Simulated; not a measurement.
# YS2, a composed functional: a self-consistent calculation at fixed positions

Program: an electronic-structure code (development build), plane waves with its own PAW datasets. The cell is a crystal's, with a point defect. It was generated, and needn't be a real material.

## Input

Lengths are in Å, energies in eV and positions fractional. Keys for the starting density, mixing and convergence are left out.

```yaml
crystal:
  lattice:
    - [4.083772, -0.059728, 0.097166]
    - [-2.093612, 3.592886, -0.041845]
    - [-1.896654, 1.230547, 6.642176]
  atoms:
    - { symbol: "Y", position: [0.497016, 0.480098, 0.498581] }
    - { symbol: S, position: [0.222794, 0.736406, 0.734386] }
    - { symbol: S, position: [0.764993, 0.26445, 0.279586] }
kpoints:
  mp_grid: { grid: [3, 3, 2], shift: [0, 0, 0] }
magnetization:
  spin_polarized: false
scf:
  occupations: { method: methfessel_paxton, width: 0.0988 }
hamiltonian:
  pseudopotentials: { kind: paw }
  xc:
    exchange: pbe
    correlation: pbe
    exx: { coeff: 0.42, omega: 0.164 }
basis:
  ecutwfc: 420
```

## Result

The hybrid ran on the mesh above. Its free energy and density were then corrected to a 5×5×3 mesh, by adding the change that a PBE run showed between the two meshes.

- Free energy: -5662.2356 eV per cell, -1887.4119 eV per atom (its zero depends on the PAW datasets)
- Valence electrons: 23
- k-points at the start of the run: 10
- Spin: not polarised

Electrons near each atom are the smooth valence density's integral over a sphere (radii in Å: Y 1.40, S 1.32). The spheres may overlap, only waves up to 11 Å⁻¹ are summed, and the values aren't ionic charges.

| Atom | Electrons |
|---|---|
| Y 1 | 8.69 |
| S 2 | 5.16 |
| S 3 | 5.22 |

Long-wave Fourier components of the smooth valence density, as the integral over the cell of the density times exp(-iG·r), in electrons:

| h k l | d, Å | Re | Im |
|---|---|---|---|
| 0 0 1 | 6.683 | -10.4 | -0.02 |
| 1 -1 -1 | 3.505 | -5.24 | 0.76 |
| 0 1 0 | 3.504 | -6.52 | -0.79 |
| 1 0 0 | 3.470 | -5.04 | -0.05 |
| 1 -1 0 | 3.419 | -0.51 | -0.90 |
| 0 1 1 | 3.361 | -0.30 | 1.08 |
| 0 0 2 | 3.341 | -0.04 | 0.64 |
| 1 0 -1 | 3.257 | -0.29 | -0.44 |
| 1 0 1 | 2.928 | 9.79 | 0.11 |
| 0 1 -1 | 2.897 | 9.86 | 0.77 |
| 1 -1 -2 | 2.862 | 9.49 | 0.00 |
| 1 -1 1 | 2.727 | -3.66 | 0.50 |
| 0 1 2 | 2.669 | -2.81 | -0.81 |
| 1 0 -2 | 2.580 | -3.60 | 0.09 |

This state isn't known to be the ground state.
